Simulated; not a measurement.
# Pb2Se2, PBE: a self-consistent calculation at fixed positions

Program: an electronic-structure code (development build), plane waves with its own PAW datasets. The cell is a known structure type with other elements put in, at an estimated volume, with no exact symmetry. It was generated, and needn't be a real material.

## Input

Lengths are in Å, energies in eV and positions fractional. Keys for the starting density, mixing and convergence are left out.

```yaml
crystal:
  lattice:
    - [-3.07375742, 6.14284196, 3.06812156]
    - [3.09505881, 0.00521373, 3.07899651]
    - [3.10918194, 3.09358744, -0.00890839]
  atoms:
    - { symbol: Pb, position: [0.016295, 0.059225, 0.997563] }
    - { symbol: Pb, position: [0.476377, 0.385612, 0.029515] }
    - { symbol: Se, position: [0.257355, 0.798932, 0.537708] }
    - { symbol: Se, position: [0.753981, 0.264299, 0.492453] }
kpoints:
  mp_grid: { grid: [3, 5, 5], shift: [0.5, 0.0, 0.0] }
magnetization:
  spin_polarized: false
scf:
  occupations: { method: fermi_dirac, width: 0.0201 }
  lower_state_search: "off"
hamiltonian:
  pseudopotentials: { kind: paw }
  xc: pbe
basis:
  ecutwfc: 420
```

## Result

- Free energy: -34752.5111 eV per cell, -8688.1278 eV per atom (its zero depends on the PAW datasets)
- Energy extrapolated to zero smearing: -34752.5111 eV per cell
- Valence electrons: 60
- k-points at the start of the run: 38
- Spin: not polarised

Electrons near each atom are the smooth valence density's integral over a sphere (radii in Å: Pb 1.40, Se 1.40). The spheres may overlap, only waves up to 11 Å⁻¹ are summed, and the values aren't ionic charges.

| Atom | Electrons |
|---|---|
| Pb 1 | 11.86 |
| Pb 2 | 11.98 |
| Se 3 | 15.12 |
| Se 4 | 14.93 |

Long-wave Fourier components of the smooth valence density, as its integral over the cell times exp(-iG·r), in electrons:

| h k l | d, Å | Re | Im |
|---|---|---|---|
| 1 0 0 | 7.100 | -0.26 | -2.95 |
| 0 1 1 | 3.737 | -5.22 | -5.91 |
| 1 0 1 | 3.731 | 3.67 | -0.94 |
| 0 1 0 | 3.718 | 4.21 | -9.61 |
| 0 0 1 | 3.580 | -6.53 | 0.80 |
| 1 1 1 | 3.566 | -7.48 | 9.15 |
| 1 -1 0 | 3.558 | -7.94 | -6.26 |
| 2 0 0 | 3.550 | -7.25 | 2.47 |
| 1 -1 -1 | 3.097 | 35.5 | 4.58 |
| 2 0 1 | 3.081 | 36.7 | -4.22 |
| 1 1 0 | 3.081 | 33.2 | -2.86 |
| 1 0 -1 | 2.841 | -2.40 | -3.26 |
| 2 -1 0 | 2.825 | -1.33 | 3.80 |
| 2 1 1 | 2.825 | 6.42 | -10.9 |

This state isn't known to be the ground state.
